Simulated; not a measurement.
# Ga2N2, a composed functional: a self-consistent calculation at fixed positions

Program: an electronic-structure code (development build), plane waves with its own PAW datasets. The cell is a known structure type with other elements put in, at an estimated volume, with no exact symmetry. It was generated, and needn't be a real material.

## Input

Lengths are in Å, energies in eV and positions fractional. Keys for the starting density, mixing and convergence are left out.

```yaml
crystal:
  lattice:
    - [1.51495325, 2.76358605, -0.07378057]
    - [-1.58660799, 2.80495569, -0.05299666]
    - [-0.03376309, -0.11890745, 5.21990236]
  atoms:
    - { symbol: Ga, position: [0.16746, 0.412934, 0.982721] }
    - { symbol: Ga, position: [0.64745, 0.682965, 0.51885] }
    - { symbol: "N", position: [0.324771, 0.361927, 0.405632] }
    - { symbol: "N", position: [0.629565, 0.687409, 0.850181] }
kpoints:
  mp_grid: { grid: [7, 7, 4], shift: [0.5, 0.0, 0.5] }
magnetization:
  spin_polarized: false
scf:
  occupations: { method: fermi_dirac }
  lower_state_search: "off"
hamiltonian:
  pseudopotentials: { kind: paw }
  xc: { exchange: r2scan, correlation: pbe }
basis:
  ecutwfc: 500
```

## Result

- Free energy: -8349.4886 eV per cell, -2087.3722 eV per atom (its zero depends on the PAW datasets)
- Energy extrapolated to zero smearing: -8349.4886 eV per cell
- Valence electrons: 36
- k-points at the start of the run: 98
- Spin: not polarised

Electrons near each atom are the smooth valence density's integral over a sphere (radii in Å: Ga 1.40, N 1.02). The spheres may overlap, only waves up to 11 Å⁻¹ are summed, and the values aren't ionic charges.

| Atom | Electrons |
|---|---|
| Ga 1 | 13.18 |
| Ga 2 | 13.56 |
| N 3 | 5.03 |
| N 4 | 5.43 |

Long-wave Fourier components of the smooth valence density, as its integral over the cell times exp(-iG·r), in electrons:

| h k l | d, Å | Re | Im |
|---|---|---|---|
| 0 0 1 | 5.215 | -1.13 | 3.64 |
| 1 1 0 | 2.781 | -14.5 | -3.39 |
| 0 1 0 | 2.740 | -14.2 | 3.97 |
| 1 0 0 | 2.678 | -4.59 | -1.01 |
| 0 0 2 | 2.608 | 16.5 | 5.75 |
| 1 1 -1 | 2.502 | -7.10 | 8.72 |
| 0 1 -1 | 2.436 | 1.14 | -7.01 |
| 1 0 -1 | 2.416 | 11.7 | -8.85 |
| 0 1 1 | 2.415 | -6.43 | -9.02 |
| 1 1 1 | 2.409 | 1.10 | 5.49 |
| 1 0 1 | 2.350 | 5.41 | -10.7 |
| 1 1 -2 | 1.947 | -7.10 | 0.65 |
| 1 0 -2 | 1.901 | -3.29 | -1.23 |
| 0 1 -2 | 1.898 | -10.4 | 3.86 |

This state isn't known to be the ground state.
